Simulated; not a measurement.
# UO2F2, r2SCAN: a self-consistent calculation at fixed positions

Program: an electronic-structure code (development build), plane waves with its own PAW datasets. The cell matches entry 9009152 of the Crystallography Open Database, at 1.000 times its volume per atom.

## Input

Lengths are in Å, energies in eV and positions fractional. Keys for the starting density, mixing and convergence are left out.

```yaml
crystal:
  lattice:
    - [2.103, 1.21417, 5.23067]
    - [-2.103, 1.21417, 5.23067]
    - [0.0, -2.42834, 5.23067]
  atoms:
    - { symbol: U, position: [0.0, 0.0, 0.0] }
    - { symbol: O, position: [0.122, 0.122, 0.122] }
    - { symbol: O, position: [0.878, 0.878, 0.878] }
    - { symbol: F, position: [0.294, 0.294, 0.294] }
    - { symbol: F, position: [0.706, 0.706, 0.706] }
kpoints:
  mp_grid: { grid: [5, 5, 5], shift: [0.0, 0.0, 0.0] }
magnetization:
  spin_polarized: false
scf:
  occupations: { method: methfessel_paxton, width: 0.2904 }
  lower_state_search: "off"
hamiltonian:
  pseudopotentials: { kind: paw }
  xc: r2scan
basis:
  ecutwfc: 500
```

## Result

- Free energy: -16860.3154 eV per cell, -3372.0631 eV per atom (its zero depends on the PAW datasets)
- Energy extrapolated to zero smearing: -16860.3154 eV per cell
- Valence electrons: 40
- k-points at the start of the run: 19
- Spin: not polarised

Electrons near each atom are the smooth valence density's integral over a sphere (radii in Å: U 1.40, O 0.95, F 0.96). The spheres may overlap, only waves up to 11 Å⁻¹ are summed, and the values aren't ionic charges.

| Atom | Electrons |
|---|---|
| U 1 | 11.24 |
| O 2 | 5.63 |
| O 3 | 5.63 |
| F 4 | 6.71 |
| F 5 | 6.71 |

Long-wave Fourier components of the smooth valence density, as the integral over the cell of the density times exp(-iG·r), in electrons:

| h k l | d, Å | Re | Im |
|---|---|---|---|
| 1 1 1 | 5.231 | 11.7 | 0.00 |
| 1 0 0 | 3.548 | 10.7 | 0.00 |
| 0 0 1 | 3.548 | 10.7 | 0.00 |
| 0 1 0 | 3.548 | 10.7 | 0.00 |
| 1 0 1 | 3.304 | -3.17 | 0.00 |
| 0 1 1 | 3.304 | -3.17 | 0.00 |
| 1 1 0 | 3.304 | -3.17 | 0.00 |
| 2 1 1 | 2.669 | 0.79 | 0.00 |
| 1 1 2 | 2.669 | 0.79 | 0.00 |
| 1 2 1 | 2.669 | 0.79 | 0.00 |
| 2 2 2 | 2.615 | 3.85 | 0.00 |
| 2 1 2 | 2.378 | -11.8 | 0.00 |
| 1 2 2 | 2.378 | -11.8 | 0.00 |
| 2 2 1 | 2.378 | -11.8 | 0.00 |

This state isn't known to be the ground state.
